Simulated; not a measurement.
# I4F12, r2SCAN: a self-consistent calculation at fixed positions

Program: an electronic-structure code (development build), plane waves with its own PAW datasets. The cell is a known structure type with other elements put in, at an estimated volume. It was generated, and needn't be a real material.

## Input

Lengths are in Å, energies in eV and positions fractional. Keys for the starting density, mixing and convergence are left out.

```yaml
crystal:
  lattice:
    - [9.651927, 0.0, 0.0]
    - [0.0, 6.664426, 0.0]
    - [0.0, 0.0, 4.946339]
  atoms:
    - { symbol: I, position: [0.1582, 0.25, 0.379] }
    - { symbol: I, position: [0.3418, 0.75, 0.879] }
    - { symbol: I, position: [0.6582, 0.25, 0.121] }
    - { symbol: I, position: [0.8418, 0.75, 0.621] }
    - { symbol: F, position: [0.0422, 0.25, 0.101] }
    - { symbol: F, position: [0.4578, 0.75, 0.601] }
    - { symbol: F, position: [0.5422, 0.25, 0.399] }
    - { symbol: F, position: [0.9578, 0.75, 0.899] }
    - { symbol: F, position: [0.1517, 0.5315, 0.3634] }
    - { symbol: F, position: [0.3483, 0.4685, 0.8634] }
    - { symbol: F, position: [0.6517, 0.9685, 0.1366] }
    - { symbol: F, position: [0.8483, 0.0315, 0.6366] }
    - { symbol: F, position: [0.8483, 0.4685, 0.6366] }
    - { symbol: F, position: [0.6517, 0.5315, 0.1366] }
    - { symbol: F, position: [0.3483, 0.0315, 0.8634] }
    - { symbol: F, position: [0.1517, 0.9685, 0.3634] }
kpoints:
  mp_grid: { grid: [2, 3, 4], shift: [0.5, 0.5, 0.5] }
magnetization:
  spin_polarized: false
scf:
  occupations: { method: fermi_dirac }
  lower_state_search: "off"
hamiltonian:
  pseudopotentials: { kind: paw }
  xc: r2scan
basis:
  ecutwfc: 500
```

## Result

- Free energy: -39814.4469 eV per cell, -2488.4029 eV per atom (its zero depends on the PAW datasets)
- Energy extrapolated to zero smearing: -39814.4469 eV per cell
- Valence electrons: 152
- k-points at the start of the run: 4
- Spin: not polarised

Electrons near each atom are the smooth valence density's integral over a sphere (radii in Å: I 1.40, F 0.96). The spheres may overlap, only waves up to 11 Å⁻¹ are summed, and the values aren't ionic charges.

| Atom | Electrons |
|---|---|
| I 1 | 15.86 |
| I 2 | 15.86 |
| I 3 | 15.86 |
| I 4 | 15.86 |
| F 5 | 6.81 |
| F 6 | 6.81 |
| F 7 | 6.81 |
| F 8 | 6.81 |
| F 9 | 6.78 |
| F 10 | 6.78 |
| F 11 | 6.78 |
| F 12 | 6.78 |
| F 13 | 6.78 |
| F 14 | 6.78 |
| F 15 | 6.78 |
| F 16 | 6.78 |

Long-wave Fourier components of the smooth valence density, as its integral over the cell times exp(-iG·r), in electrons:

| h k l | d, Å | Re | Im |
|---|---|---|---|
| 2 0 0 | 4.826 | -16.3 | 0.00 |
| 1 0 1 | 4.402 | -19.8 | 0.00 |
| 1 0 -1 | 4.402 | -19.8 | 0.00 |
| 0 1 1 | 3.972 | -40.0 | 0.00 |
| 0 1 -1 | 3.972 | 40.0 | 0.00 |
| 2 1 0 | 3.909 | -46.3 | 0.00 |
| 2 -1 0 | 3.909 | 46.3 | 0.00 |
| 1 1 1 | 3.673 | 17.9 | 0.00 |
| 1 1 -1 | 3.673 | 17.9 | 0.00 |
| 1 -1 1 | 3.673 | -17.9 | 0.00 |
| 1 -1 -1 | 3.673 | -17.9 | 0.00 |
| 2 0 1 | 3.454 | -67.3 | 0.00 |
| 2 0 -1 | 3.454 | 67.3 | 0.00 |
| 0 2 0 | 3.332 | -23.9 | 0.00 |

This state isn't known to be the ground state.
